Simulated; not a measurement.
# Se2ErCs, PBE: a self-consistent calculation at fixed positions

Program: an electronic-structure code (development build), plane waves with its own PAW datasets. The cell is a known structure type with other elements put in, then strained and with its atoms displaced. It was generated, and needn't be a real material.

## Input

Lengths are in Å, energies in eV and positions fractional. Keys for the starting density, mixing and convergence are left out.

```yaml
crystal:
  lattice:
    - [2.172898, 3.61174, -0.039623]
    - [-2.216738, 3.637051, -0.074478]
    - [-2.139481, 1.102384, 7.827979]
  atoms:
    - { symbol: Se, position: [0.223784, 0.550882, 0.719483], spin: 0.0 }
    - { symbol: Se, position: [0.785274, 0.470941, 0.312042], spin: 0.0 }
    - { symbol: Er, position: [0.488047, 0.010955, 0.505819], spin: 3.0 }
    - { symbol: Cs, position: [0.968794, 0.02398, 0.000518], spin: 0.0 }
kpoints:
  mp_grid: { grid: [5, 5, 3], shift: [0.5, 0.5, 0.5] }
magnetization:
  spin_polarized: true
scf:
  occupations: { method: gaussian, width: 0.1575 }
hamiltonian:
  pseudopotentials: { kind: paw }
  xc: pbe
basis:
  ecutwfc: 420
```

## Result

- Free energy: -28702.3399 eV per cell, -7175.5850 eV per atom (its zero depends on the PAW datasets)
- Energy extrapolated to zero smearing: -28702.3299 eV per cell
- Valence electrons: 63
- k-points at the start of the run: 38
- Spin: collinear
- Total spin moment of the cell: about 2.9 μB

Electrons near each atom are the smooth valence density's integral over a sphere (radii in Å: Se 1.40, Er 1.40, Cs 1.40). The spheres may overlap, only waves up to 11 Å⁻¹ are summed, and the values aren't ionic charges. The spin moments are the program's own, from other spheres that don't overlap.

| Atom | Electrons | Spin moment, μB |
|---|---|---|
| Se 1 | 15.07 | 0.06 |
| Se 2 | 15.09 | 0.05 |
| Er 3 | 19.75 | 2.73 |
| Cs 4 | 6.73 | 0.01 |

Long-wave Fourier components of the smooth valence density, as the integral over the cell of the density times exp(-iG·r), in electrons:

| h k l | d, Å | Re | Im |
|---|---|---|---|
| 0 0 1 | 7.861 | -21.4 | 1.58 |
| 0 0 2 | 3.930 | 0.34 | 2.93 |
| 0 1 1 | 3.709 | -10.9 | 0.88 |
| 1 0 0 | 3.688 | -7.16 | -0.52 |
| 0 1 0 | 3.625 | -3.57 | -0.10 |
| 1 1 0 | 3.598 | -10.4 | -0.06 |
| 1 0 -1 | 3.563 | -4.33 | 0.88 |
| 1 1 1 | 3.434 | -3.25 | 4.20 |
| 1 0 1 | 3.152 | 37.9 | -1.35 |
| 0 1 2 | 3.136 | 38.5 | -8.24 |
| 1 1 -1 | 3.130 | 39.2 | 0.84 |
| 0 1 -1 | 2.990 | -0.18 | 0.38 |
| 1 0 -2 | 2.932 | -3.21 | -0.14 |
| 1 1 2 | 2.832 | -1.19 | -2.05 |

This state isn't known to be the ground state. An open f shell has many self-consistent states, and a run often ends in a higher one.
